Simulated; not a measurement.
# Sn4Pd4Sm4, a composed functional: a self-consistent calculation at fixed positions

Program: an electronic-structure code (development build), plane waves with its own PAW datasets. The cell is a slab in vacuum. It was generated, and needn't be a real material.

## Input

Lengths are in Å, energies in eV and positions fractional. Keys for the starting density, mixing and convergence are left out.

```yaml
crystal:
  lattice:
    - [4.760018, 0.0, 0.0]
    - [0.009871, -7.568517, 0.0]
    - [0.0, 0.0, 23.88790832]
  atoms:
    - { symbol: Sn, position: [0.230065, 0.322775, 0.64417144] }
    - { symbol: Sn, position: [0.747546, 0.186653, 0.47484736] }
    - { symbol: Sn, position: [0.246134, 0.800463, 0.54468464] }
    - { symbol: Sn, position: [0.70766, 0.699083, 0.35582856] }
    - { symbol: Pd, position: [0.245962, 0.185898, 0.54416535] }
    - { symbol: Pd, position: [0.735667, 0.315335, 0.36777417] }
    - { symbol: Pd, position: [0.243398, 0.686983, 0.64032638] }
    - { symbol: Pd, position: [0.763884, 0.809188, 0.4738837] }
    - { symbol: Sm, position: [0.22175, 0.001736, 0.40623308] }
    - { symbol: Sm, position: [0.742087, 0.501935, 0.57550529] }
    - { symbol: Sm, position: [0.228944, 0.487502, 0.44698878] }
    - { symbol: Sm, position: [0.7614, 0.004378, 0.60885709] }
kpoints:
  mp_grid: { grid: [4, 3, 1], shift: [0.5, 0.0, 0.0] }
magnetization:
  spin_polarized: false
scf:
  occupations: { method: cold, width: 0.0205 }
  lower_state_search: "off"
hamiltonian:
  pseudopotentials: { kind: paw }
  xc: { exchange: { rpbe: 0.14, rpw86: 0.86 }, correlation: vwn5 }
efield:
  axis: 3
  dipole_correction: true
  amplitude: 0.266
basis:
  ecutwfc: 420
```

## Result

- Free energy: -86234.8967 eV per cell, -7186.2414 eV per atom (its zero depends on the PAW datasets)
- Energy extrapolated to zero smearing: -86234.8961 eV per cell
- Valence electrons: 192
- k-points at the start of the run: 6
- Spin: not polarised

Electrons near each atom are the smooth valence density's integral over a sphere (radii in Å: Sn 1.40, Pd 1.40, Sm 1.40). The spheres may overlap, only waves up to 11 Å⁻¹ are summed, and the values aren't ionic charges.

| Atom | Electrons |
|---|---|
| Sn 1 | 12.33 |
| Sn 2 | 12.41 |
| Sn 3 | 12.50 |
| Sn 4 | 12.16 |
| Pd 5 | 17.36 |
| Pd 6 | 17.16 |
| Pd 7 | 17.33 |
| Pd 8 | 17.27 |
| Sm 9 | 13.68 |
| Sm 10 | 13.72 |
| Sm 11 | 13.67 |
| Sm 12 | 13.70 |

Long-wave Fourier components of the smooth valence density, as the integral over the cell of the density times exp(-iG·r), in electrons:

| h k l | d, Å | Re | Im |
|---|---|---|---|
| 0 0 1 | 23.888 | -157 | 7.38 |
| 0 0 2 | 11.944 | 73.8 | -10.1 |
| 0 0 3 | 7.963 | 4.85 | 6.91 |
| 0 1 0 | 7.569 | -1.35 | -0.18 |
| 0 1 1 | 7.215 | -6.64 | -0.15 |
| 0 1 -1 | 7.215 | 0.27 | 1.82 |
| 0 1 2 | 6.393 | 17.4 | -0.67 |
| 0 1 -2 | 6.393 | 7.20 | -2.88 |
| 0 0 4 | 5.972 | -39.6 | -0.83 |
| 0 1 3 | 5.486 | -20.1 | 0.81 |
| 0 1 -3 | 5.486 | -13.8 | 1.44 |
| 0 0 5 | 4.778 | 27.2 | -4.06 |
| 1 0 0 | 4.760 | 3.54 | -0.11 |
| 0 1 4 | 4.688 | 9.19 | 0.87 |

A later search on this cell and these settings reached a state 7.7 meV per atom lower, so the state above isn't the ground state. Spin polarisation was switched off, and a magnetic state may lie much lower.
